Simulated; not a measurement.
# K2Sb2As6, r2SCAN: a self-consistent calculation at fixed positions

Program: an electronic-structure code (development build), plane waves with its own PAW datasets. The cell is a known structure type with other elements put in, then strained and with its atoms displaced. It was generated, and needn't be a real material.

## Input

Lengths are in Å, energies in eV and positions fractional. Keys for the starting density, mixing and convergence are left out.

```yaml
crystal:
  lattice:
    - [2.382008, -5.562083, -0.003648]
    - [2.3856, -2.27368, -5.079786]
    - [5.311075, 5.560666, -0.002709]
  atoms:
    - { symbol: K, position: [0.710819, 0.64881, 0.056787] }
    - { symbol: K, position: [0.284702, 0.352569, 0.928732] }
    - { symbol: Sb, position: [0.316329, 0.836558, 0.477535] }
    - { symbol: Sb, position: [0.673598, 0.167139, 0.511884] }
    - { symbol: As, position: [0.754501, 0.760744, 0.662597] }
    - { symbol: As, position: [0.142259, 0.085349, 0.657597] }
    - { symbol: As, position: [0.425949, 0.469552, 0.659872] }
    - { symbol: As, position: [0.255827, 0.215553, 0.329924] }
    - { symbol: As, position: [0.841115, 0.908157, 0.338845] }
    - { symbol: As, position: [0.58347, 0.509136, 0.340058] }
kpoints:
  mp_grid: { grid: [4, 4, 3], shift: [0.0, 0.5, 0.0] }
magnetization:
  spin_polarized: false
scf:
  occupations: { method: fermi_dirac }
  lower_state_search: "off"
hamiltonian:
  pseudopotentials: { kind: paw }
  xc: r2scan
basis:
  ecutwfc: 500
```

## Result

- Free energy: -45252.4227 eV per cell, -4525.2423 eV per atom (its zero depends on the PAW datasets)
- Energy extrapolated to zero smearing: -45252.3349 eV per cell
- Valence electrons: 138
- k-points at the start of the run: 24
- Spin: not polarised

Electrons near each atom are the smooth valence density's integral over a sphere (radii in Å: K 1.40, Sb 1.40, As 1.40). The spheres may overlap, only waves up to 11 Å⁻¹ are summed, and the values aren't ionic charges.

| Atom | Electrons |
|---|---|
| K 1 | 8.01 |
| K 2 | 8.04 |
| Sb 3 | 14.29 |
| Sb 4 | 14.50 |
| As 5 | 14.52 |
| As 6 | 14.63 |
| As 7 | 14.58 |
| As 8 | 14.63 |
| As 9 | 14.62 |
| As 10 | 14.67 |

Long-wave Fourier components of the smooth valence density, as its integral over the cell times exp(-iG·r), in electrons:

| h k l | d, Å | Re | Im |
|---|---|---|---|
| 0 0 1 | 6.850 | -55.3 | -0.70 |
| 1 1 0 | 5.082 | 1.50 | 0.00 |
| 0 1 0 | 5.077 | 3.74 | -1.13 |
| 1 0 -1 | 5.075 | 2.75 | -2.11 |
| 0 1 1 | 4.671 | -20.3 | -1.56 |
| 1 1 -1 | 4.669 | -19.9 | -0.75 |
| 1 0 0 | 4.665 | -20.7 | 1.04 |
| 1 1 1 | 3.671 | -17.9 | 0.02 |
| 1 0 -2 | 3.668 | -12.9 | 2.56 |
| 0 1 -1 | 3.667 | -15.4 | 2.41 |
| 0 0 2 | 3.425 | -2.68 | 1.25 |
| 0 1 2 | 3.236 | 13.1 | 2.17 |
| 1 1 -2 | 3.233 | 16.0 | -0.21 |
| 1 0 1 | 3.233 | 16.1 | 0.64 |

This state isn't known to be the ground state.
